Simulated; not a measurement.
# Pt4As8, PBE: a self-consistent calculation at fixed positions

Program: an electronic-structure code (development build), plane waves with its own PAW datasets. The cell is a slab in vacuum. It was generated, and needn't be a real material.

## Input

Lengths are in Å, energies in eV and positions fractional. Keys for the starting density, mixing and convergence are left out.

```yaml
crystal:
  lattice:
    - [5.867765, 0.0, 0.0]
    - [-0.050042, 6.026385, 0.0]
    - [0.0, 0.0, 18.017634]
  atoms:
    - { symbol: Pt, position: [0.016243, 0.070011, 0.240407] }
    - { symbol: Pt, position: [0.971317, 0.540493, 0.077459] }
    - { symbol: Pt, position: [0.50548, 0.011335, 0.080501] }
    - { symbol: Pt, position: [0.531513, 0.593191, 0.242733] }
    - { symbol: As, position: [0.344168, 0.40911, 0.042008] }
    - { symbol: As, position: [0.645023, 0.951483, 0.281859] }
    - { symbol: As, position: [0.134617, 0.662898, 0.206412] }
    - { symbol: As, position: [0.89058, 0.128887, 0.114794] }
    - { symbol: As, position: [0.61258, 0.655227, 0.11903] }
    - { symbol: As, position: [0.386799, 0.155004, 0.222633] }
    - { symbol: As, position: [0.928523, 0.492123, 0.279844] }
    - { symbol: As, position: [0.114277, 0.904505, 0.045816] }
kpoints:
  mp_grid: { grid: [3, 3, 1], shift: [0.5, 0.5, 0.0] }
magnetization:
  spin_polarized: false
scf:
  occupations: { method: fermi_dirac }
  lower_state_search: "off"
hamiltonian:
  pseudopotentials: { kind: paw }
  xc: pbe
basis:
  ecutwfc: 420
```

## Result

- Free energy: -88939.9459 eV per cell, -7411.6622 eV per atom (its zero depends on the PAW datasets)
- Energy extrapolated to zero smearing: -88939.8818 eV per cell
- Valence electrons: 192
- k-points at the start of the run: 5
- Spin: not polarised

Electrons near each atom are the smooth valence density's integral over a sphere (radii in Å: Pt 1.40, As 1.40). The spheres may overlap, only waves up to 11 Å⁻¹ are summed, and the values aren't ionic charges.

| Atom | Electrons |
|---|---|
| Pt 1 | 17.27 |
| Pt 2 | 17.22 |
| Pt 3 | 17.13 |
| Pt 4 | 17.23 |
| As 5 | 13.99 |
| As 6 | 14.42 |
| As 7 | 14.51 |
| As 8 | 14.39 |
| As 9 | 14.56 |
| As 10 | 14.39 |
| As 11 | 14.38 |
| As 12 | 14.29 |

Long-wave Fourier components of the smooth valence density, as its integral over the cell times exp(-iG·r), in electrons:

| h k l | d, Å | Re | Im |
|---|---|---|---|
| 0 0 1 | 18.018 | 84.3 | -138 |
| 0 0 2 | 9.009 | -39.8 | -76.4 |
| 0 1 0 | 6.026 | 3.06 | 10.2 |
| 0 0 3 | 6.006 | -1.85 | 1.53 |
| 1 0 0 | 5.868 | 5.29 | -0.20 |
| 0 1 1 | 5.715 | 8.94 | 1.23 |
| 0 1 -1 | 5.715 | -6.92 | 6.91 |
| 1 0 1 | 5.579 | 9.73 | -13.5 |
| 1 0 -1 | 5.579 | -4.01 | -7.57 |
| 0 1 2 | 5.009 | 3.29 | -4.90 |
| 0 1 -2 | 5.009 | -6.37 | -0.97 |
| 1 0 2 | 4.917 | -3.64 | -14.1 |
| 1 0 -2 | 4.917 | 5.54 | -10.9 |
| 0 0 4 | 4.504 | 35.9 | -45.2 |

This state isn't known to be the ground state.
